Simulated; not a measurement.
# Gd2Ir4, a composed functional: a self-consistent calculation at fixed positions

Program: an electronic-structure code (development build), plane waves with its own PAW datasets. The cell matches entry 2310173 of the Crystallography Open Database, at 1.024 times its volume per atom.

## Input

Lengths are in Å, energies in eV and positions fractional. Keys for the starting density, mixing and convergence are left out.

```yaml
crystal:
  lattice:
    - [0.0, 3.805185, 3.805185]
    - [3.805185, 0.0, 3.805185]
    - [3.805185, 3.805185, 0.0]
  atoms:
    - { symbol: Gd, position: [0.0, 0.0, 0.0], spin: 7.0 }
    - { symbol: Gd, position: [0.25, 0.25, 0.25], spin: 7.0 }
    - { symbol: Ir, position: [0.625, 0.625, 0.625], spin: 1.0 }
    - { symbol: Ir, position: [0.125, 0.625, 0.625], spin: 1.0 }
    - { symbol: Ir, position: [0.625, 0.625, 0.125], spin: 1.0 }
    - { symbol: Ir, position: [0.625, 0.125, 0.625], spin: 1.0 }
kpoints:
  mp_grid: { grid: [3, 3, 3], shift: [0, 0, 0] }
magnetization:
  spin_polarized: true
scf:
  occupations: { method: fermi_dirac, width: 0.088 }
hamiltonian:
  pseudopotentials: { kind: paw }
  xc: { exchange: pbe, correlation: pbe, exx: { coeff: 0.059 } }
basis:
  ecutwfc: 420
```

## Result

The hybrid ran on the mesh above. Its free energy and density were then corrected to a 4×4×4 mesh, by adding the change that a PBE run showed between the two meshes.

- Free energy: -66409.7020 eV per cell, -11068.2837 eV per atom (its zero depends on the PAW datasets)
- Valence electrons: 104
- k-points at the start of the run: 4
- Spin: collinear
- Total spin moment of the cell: about 13.8 μB

Electrons near each atom are the smooth valence density's integral over a sphere (radii in Å: Gd 1.40, Ir 1.40). The spheres may overlap, only waves up to 11 Å⁻¹ are summed, and the values aren't ionic charges. The spin moments are the program's own, from other spheres that don't overlap.

| Atom | Electrons | Spin moment, μB |
|---|---|---|
| Gd 1 | 15.78 | 7.04 |
| Gd 2 | 15.78 | 7.04 |
| Ir 3 | 16.09 | -0.13 |
| Ir 4 | 16.09 | -0.13 |
| Ir 5 | 16.09 | -0.13 |
| Ir 6 | 16.09 | -0.13 |

Long-wave Fourier components of the smooth valence density, as its integral over the cell times exp(-iG·r), in electrons:

| h k l | d, Å | Re | Im |
|---|---|---|---|
| 0 0 1 | 4.394 | -5.07 | 5.07 |
| 0 1 0 | 4.394 | -5.07 | 5.07 |
| 1 0 0 | 4.394 | -5.07 | 5.07 |
| 1 1 1 | 4.394 | -5.07 | -5.07 |
| 1 2 1 | 2.691 | 18.6 | 0.00 |
| 2 1 1 | 2.691 | 18.6 | 0.00 |
| 0 1 -1 | 2.691 | 18.6 | 0.00 |
| 1 0 -1 | 2.691 | 18.6 | 0.00 |
| 1 1 2 | 2.691 | 18.6 | 0.00 |
| 1 -1 0 | 2.691 | 18.6 | 0.00 |
| 0 1 2 | 2.295 | 18.0 | 18.0 |
| 0 2 1 | 2.295 | 18.0 | 18.0 |
| 1 0 2 | 2.295 | 18.0 | 18.0 |
| 1 1 -1 | 2.295 | 18.0 | -18.0 |

This state isn't known to be the ground state.
